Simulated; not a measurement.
# Ca2Sn2Si2O10, r2SCAN: a self-consistent calculation at fixed positions

Program: an electronic-structure code (development build), plane waves with its own PAW datasets. The cell is disordered. It was generated, and needn't be a real material. It carries a charge of +1 e.

## Input

Lengths are in Å, energies in eV and positions fractional. Keys for the starting density, mixing and convergence are left out.

```yaml
crystal:
  lattice:
    - [6.173354, 0.752306, -0.040181]
    - [1.52603, 5.798192, -0.382855]
    - [-0.03727, -0.677015, 6.422705]
  atoms:
    - { symbol: Ca, position: [0.048266, 0.983158, 0.342309] }
    - { symbol: Ca, position: [0.233044, 0.376178, 0.128307] }
    - { symbol: Sn, position: [0.725709, 0.390157, 0.041256] }
    - { symbol: Sn, position: [0.589584, 0.13078, 0.669672] }
    - { symbol: Si, position: [0.154151, 0.419763, 0.588065] }
    - { symbol: Si, position: [0.879518, 0.700682, 0.883762] }
    - { symbol: O, position: [0.991192, 0.949814, 0.739981] }
    - { symbol: O, position: [0.610132, 0.284853, 0.353177] }
    - { symbol: O, position: [0.29195, 0.709338, 0.683422] }
    - { symbol: O, position: [0.435215, 0.622251, 0.411108] }
    - { symbol: O, position: [0.247011, 0.045879, 0.703455] }
    - { symbol: O, position: [0.873486, 0.315102, 0.68563] }
    - { symbol: O, position: [0.819406, 0.709864, 0.427976] }
    - { symbol: O, position: [0.647566, 0.01799, 0.106057] }
    - { symbol: O, position: [0.504408, 0.8042, 0.854518] }
    - { symbol: O, position: [0.195634, 0.957585, 0.957605] }
kpoints:
  mp_grid: { grid: [3, 3, 3], shift: [0.5, 0.0, 0.5] }
magnetization:
  spin_polarized: false
scf:
  occupations: { method: fermi_dirac }
  lower_state_search: "off"
hamiltonian:
  pseudopotentials: { kind: paw }
  xc: r2scan
total_charge: 1
basis:
  ecutwfc: 500
```

## Result

- Free energy: -22662.3125 eV per cell, -1416.3945 eV per atom (its zero depends on the PAW datasets)
- Energy extrapolated to zero smearing: -22662.1808 eV per cell
- Valence electrons: 115
- k-points at the start of the run: 14
- Spin: not polarised

Electrons near each atom are the smooth valence density's integral over a sphere (radii in Å: Ca 1.40, Sn 1.40, Si 1.40, O 0.95). The spheres may overlap, only waves up to 11 Å⁻¹ are summed, and the values aren't ionic charges.

| Atom | Electrons |
|---|---|
| Ca 1 | 8.31 |
| Ca 2 | 8.36 |
| Sn 3 | 12.01 |
| Sn 4 | 11.97 |
| Si 5 | 2.99 |
| Si 6 | 3.02 |
| O 7 | 5.43 |
| O 8 | 5.40 |
| O 9 | 5.31 |
| O 10 | 5.30 |
| O 11 | 5.41 |
| O 12 | 5.50 |
| O 13 | 5.35 |
| O 14 | 5.41 |
| O 15 | 5.35 |
| O 16 | 5.36 |

Long-wave Fourier components of the smooth valence density, as the integral over the cell of the density times exp(-iG·r), in electrons:

| h k l | d, Å | Re | Im |
|---|---|---|---|
| 0 0 1 | 6.364 | 0.13 | 11.5 |
| 1 0 0 | 5.775 | -5.49 | 6.36 |
| 0 1 0 | 5.503 | 11.0 | -9.02 |
| 1 1 0 | 5.019 | 16.6 | -1.66 |
| 0 1 -1 | 4.561 | 0.48 | -19.1 |
| 1 0 1 | 4.364 | 2.87 | 0.58 |
| 1 0 -1 | 4.194 | -5.20 | 3.28 |
| 1 1 -1 | 4.192 | -11.6 | -8.82 |
| 0 1 1 | 3.853 | -5.59 | 8.46 |
| 1 1 1 | 3.730 | 3.56 | -8.07 |
| 1 -1 0 | 3.404 | -6.75 | -8.86 |
| 0 0 2 | 3.182 | -5.81 | -7.10 |
| 1 -1 1 | 3.175 | -3.46 | -15.6 |
| 2 1 0 | 3.067 | -2.70 | -8.15 |

This state isn't known to be the ground state.
